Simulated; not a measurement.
# ReFe2F6, PBE: a self-consistent calculation at fixed positions

Program: an electronic-structure code (development build), plane waves with its own PAW datasets. The cell is a known structure type with other elements put in, then strained and with its atoms displaced. It was generated, and needn't be a real material.

## Input

Lengths are in Å, energies in eV and positions fractional. Keys for the starting density, mixing and convergence are left out.

```yaml
crystal:
  lattice:
    - [3.133793, 5.310059, 0.085096]
    - [-3.079116, 5.278492, -0.108839]
    - [0.150893, -0.010665, 4.854062]
  atoms:
    - { symbol: Re, position: [0.988993, 0.000301, 0.986595] }
    - { symbol: Fe, position: [0.706739, 0.665298, 0.704883] }
    - { symbol: Fe, position: [0.328703, 0.310828, 0.308065] }
    - { symbol: F, position: [0.333582, 0.826951, 0.230943] }
    - { symbol: F, position: [0.84934, 0.297026, 0.230007] }
    - { symbol: F, position: [0.857098, 0.831461, 0.248846] }
    - { symbol: F, position: [0.153224, 0.149731, 0.755821] }
    - { symbol: F, position: [0.18381, 0.678853, 0.765865] }
    - { symbol: F, position: [0.665077, 0.149308, 0.796859] }
kpoints:
  mp_grid: { grid: [4, 4, 4], shift: [0.5, 0.0, 0.5] }
magnetization:
  spin_polarized: false
scf:
  occupations: { method: fermi_dirac }
  lower_state_search: "off"
hamiltonian:
  pseudopotentials: { kind: paw }
  xc: pbe
basis:
  ecutwfc: 420
```

## Result

- Free energy: -24665.7138 eV per cell, -2740.6349 eV per atom (its zero depends on the PAW datasets)
- Energy extrapolated to zero smearing: -24665.0404 eV per cell
- Valence electrons: 89
- k-points at the start of the run: 32
- Spin: not polarised

Electrons near each atom are the smooth valence density's integral over a sphere (radii in Å: Re 1.40, Fe 1.40, F 0.96). The spheres may overlap, only waves up to 11 Å⁻¹ are summed, and the values aren't ionic charges.

| Atom | Electrons |
|---|---|
| Re 1 | 13.70 |
| Fe 2 | 14.63 |
| Fe 3 | 14.62 |
| F 4 | 6.60 |
| F 5 | 6.69 |
| F 6 | 6.65 |
| F 7 | 6.66 |
| F 8 | 6.67 |
| F 9 | 6.65 |

Long-wave Fourier components of the smooth valence density, as its integral over the cell times exp(-iG·r), in electrons:

| h k l | d, Å | Re | Im |
|---|---|---|---|
| 1 0 0 | 5.377 | 9.09 | 0.97 |
| 0 1 0 | 5.328 | 8.78 | -0.28 |
| 1 1 0 | 5.294 | 2.80 | 1.57 |
| 0 0 1 | 4.847 | 6.90 | 1.04 |
| 1 0 1 | 3.696 | -0.07 | 3.88 |
| 0 1 -1 | 3.690 | 26.2 | 0.62 |
| 1 1 -1 | 3.584 | 7.22 | 0.82 |
| 1 1 1 | 3.566 | 25.3 | -0.01 |
| 1 0 -1 | 3.511 | 23.6 | 0.17 |
| 0 1 1 | 3.490 | 1.53 | -0.55 |
| 1 -1 0 | 3.102 | 20.1 | -1.94 |
| 2 1 0 | 3.082 | 18.7 | -4.37 |
| 1 2 0 | 3.054 | 20.0 | 1.65 |
| 1 -1 1 | 2.690 | -0.56 | 2.71 |

This state isn't known to be the ground state.
